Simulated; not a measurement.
# Gd2AuSi4Al6, r2SCAN: a self-consistent calculation at fixed positions

Program: an electronic-structure code (development build), plane waves with its own PAW datasets. The cell is a known structure type with other elements put in, at an estimated volume. It was generated, and needn't be a real material.

## Input

Lengths are in Å, energies in eV and positions fractional. Keys for the starting density, mixing and convergence are left out.

```yaml
crystal:
  lattice:
    - [4.208415, 0.0, 0.0]
    - [-2.104207, 3.644596, 0.0]
    - [-2.104207, 1.214862, 17.204522]
  atoms:
    - { symbol: Gd, position: [0.4336, 0.5664, 0.3009] }
    - { symbol: Gd, position: [0.5664, 0.4336, 0.6991] }
    - { symbol: Au, position: [0.0, 0.0, 0.0] }
    - { symbol: Si, position: [0.13524, 0.86476, 0.40572] }
    - { symbol: Si, position: [0.86476, 0.13524, 0.59428] }
    - { symbol: Si, position: [0.7335, 0.2665, 0.2004] }
    - { symbol: Si, position: [0.2665, 0.7335, 0.7996] }
    - { symbol: Al, position: [0.8149, 0.1851, 0.4446] }
    - { symbol: Al, position: [0.1851, 0.8149, 0.5554] }
    - { symbol: Al, position: [0.68168, 0.31832, 0.04494] }
    - { symbol: Al, position: [0.31832, 0.68168, 0.95506] }
    - { symbol: Al, position: [0.04966, 0.95034, 0.14898] }
    - { symbol: Al, position: [0.95034, 0.04966, 0.85102] }
kpoints:
  mp_grid: { grid: [5, 5, 1], shift: [0.0, 0.0, 0.5] }
magnetization:
  spin_polarized: false
scf:
  occupations: { method: methfessel_paxton, width: 0.0313 }
hamiltonian:
  pseudopotentials: { kind: paw }
  xc: r2scan
basis:
  ecutwfc: 500
```

## Result

- Free energy: -37644.5081 eV per cell, -2895.7314 eV per atom (its zero depends on the PAW datasets)
- Energy extrapolated to zero smearing: -37644.5083 eV per cell
- Valence electrons: 89
- k-points at the start of the run: 13 (the crystal's symmetry wasn't imposed)
- Spin: not polarised

Electrons near each atom are the smooth valence density's integral over a sphere (radii in Å: Gd 1.40, Au 1.40, Si 1.40, Al 1.40). The spheres may overlap, only waves up to 11 Å⁻¹ are summed, and the values aren't ionic charges.

| Atom | Electrons |
|---|---|
| Gd 1 | 15.85 |
| Gd 2 | 15.85 |
| Au 3 | 18.35 |
| Si 4 | 3.50 |
| Si 5 | 3.50 |
| Si 6 | 3.43 |
| Si 7 | 3.43 |
| Al 8 | 2.12 |
| Al 9 | 2.12 |
| Al 10 | 2.25 |
| Al 11 | 2.25 |
| Al 12 | 2.09 |
| Al 13 | 2.09 |

Long-wave Fourier components of the smooth valence density, as its integral over the cell times exp(-iG·r), in electrons:

| h k l | d, Å | Re | Im |
|---|---|---|---|
| 0 0 1 | 17.204 | 7.07 | 0.00 |
| 0 0 2 | 8.602 | -5.33 | 0.00 |
| 0 0 3 | 5.735 | 34.8 | 0.00 |
| 0 0 4 | 4.301 | 20.2 | 0.00 |
| 0 1 0 | 3.635 | -4.95 | 0.00 |
| 1 0 0 | 3.635 | -4.95 | 0.00 |
| 1 -1 -1 | 3.635 | -4.96 | 0.00 |
| 0 1 1 | 3.609 | 24.9 | 0.00 |
| 1 0 -1 | 3.609 | 24.9 | 0.00 |
| 1 -1 0 | 3.609 | 24.9 | 0.00 |
| 0 1 -1 | 3.507 | 10.9 | 0.00 |
| 1 0 1 | 3.507 | 10.9 | 0.00 |
| 1 -1 -2 | 3.507 | 11.0 | 0.00 |
| 0 0 5 | 3.441 | -3.64 | 0.00 |

This state isn't known to be the ground state.
